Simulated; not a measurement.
# V2Cs2F6, a composed functional: a self-consistent calculation at fixed positions

Program: an electronic-structure code (development build), plane waves with its own PAW datasets. The cell is a known structure type with other elements put in, at an estimated volume. It was generated, and needn't be a real material.

## Input

Lengths are in Å, energies in eV and positions fractional. Keys for the starting density, mixing and convergence are left out.

```yaml
crystal:
  lattice:
    - [3.204481, 5.550322, 0.0]
    - [-3.204481, 5.550322, 0.0]
    - [0.0, 0.0, 5.350679]
  atoms:
    - { symbol: V, position: [0.0, 0.0, 0.0] }
    - { symbol: V, position: [0.0, 0.0, 0.5] }
    - { symbol: Cs, position: [0.3333, 0.3334, 0.75] }
    - { symbol: Cs, position: [0.6666, 0.6667, 0.25] }
    - { symbol: F, position: [0.16, 0.16, 0.25] }
    - { symbol: F, position: [0.84, 0.32, 0.75] }
    - { symbol: F, position: [0.68, 0.16, 0.25] }
    - { symbol: F, position: [0.84, 0.84, 0.75] }
    - { symbol: F, position: [0.16, 0.68, 0.25] }
    - { symbol: F, position: [0.32, 0.84, 0.75] }
kpoints:
  mp_grid: { grid: [3, 3, 4], shift: [0.0, 0.0, 0.5] }
magnetization:
  spin_polarized: false
scf:
  occupations: { method: fermi_dirac }
  lower_state_search: "off"
hamiltonian:
  pseudopotentials: { kind: paw }
  xc: { exchange: r2scan, correlation: pbe }
total_charge: 2
basis:
  ecutwfc: 500
```

## Result

- Free energy: -22081.4868 eV per cell, -2208.1487 eV per atom (its zero depends on the PAW datasets)
- Energy extrapolated to zero smearing: -22081.2644 eV per cell
- Valence electrons: 84
- k-points at the start of the run: 8
- Spin: not polarised

Electrons near each atom are the smooth valence density's integral over a sphere (radii in Å: V 1.40, Cs 1.40, F 0.96). The spheres may overlap, only waves up to 11 Å⁻¹ are summed, and the values aren't ionic charges.

| Atom | Electrons |
|---|---|
| V 1 | 11.48 |
| V 2 | 11.48 |
| Cs 3 | 6.64 |
| Cs 4 | 6.64 |
| F 5 | 6.63 |
| F 6 | 6.63 |
| F 7 | 6.63 |
| F 8 | 6.63 |
| F 9 | 6.63 |
| F 10 | 6.63 |

Long-wave Fourier components of the smooth valence density, as its integral over the cell times exp(-iG·r), in electrons:

| h k l | d, Å | Re | Im |
|---|---|---|---|
| 0 1 0 | 5.550 | 23.7 | 0.00 |
| 1 0 0 | 5.550 | 23.7 | 0.00 |
| 1 1 0 | 5.550 | 23.7 | 0.00 |
| 0 1 1 | 3.852 | -1.75 | 0.00 |
| 0 1 -1 | 3.852 | 1.75 | 0.00 |
| 1 0 1 | 3.852 | -1.75 | 0.00 |
| 1 0 -1 | 3.852 | 1.75 | 0.00 |
| 1 1 1 | 3.852 | 1.75 | 0.00 |
| 1 1 -1 | 3.852 | -1.75 | 0.00 |
| 1 -1 0 | 3.204 | 12.6 | 0.00 |
| 1 2 0 | 3.204 | 12.6 | 0.00 |
| 2 1 0 | 3.204 | 12.6 | 0.00 |
| 0 2 0 | 2.775 | -2.54 | 0.00 |
| 2 0 0 | 2.775 | -2.54 | 0.00 |

This state isn't known to be the ground state.
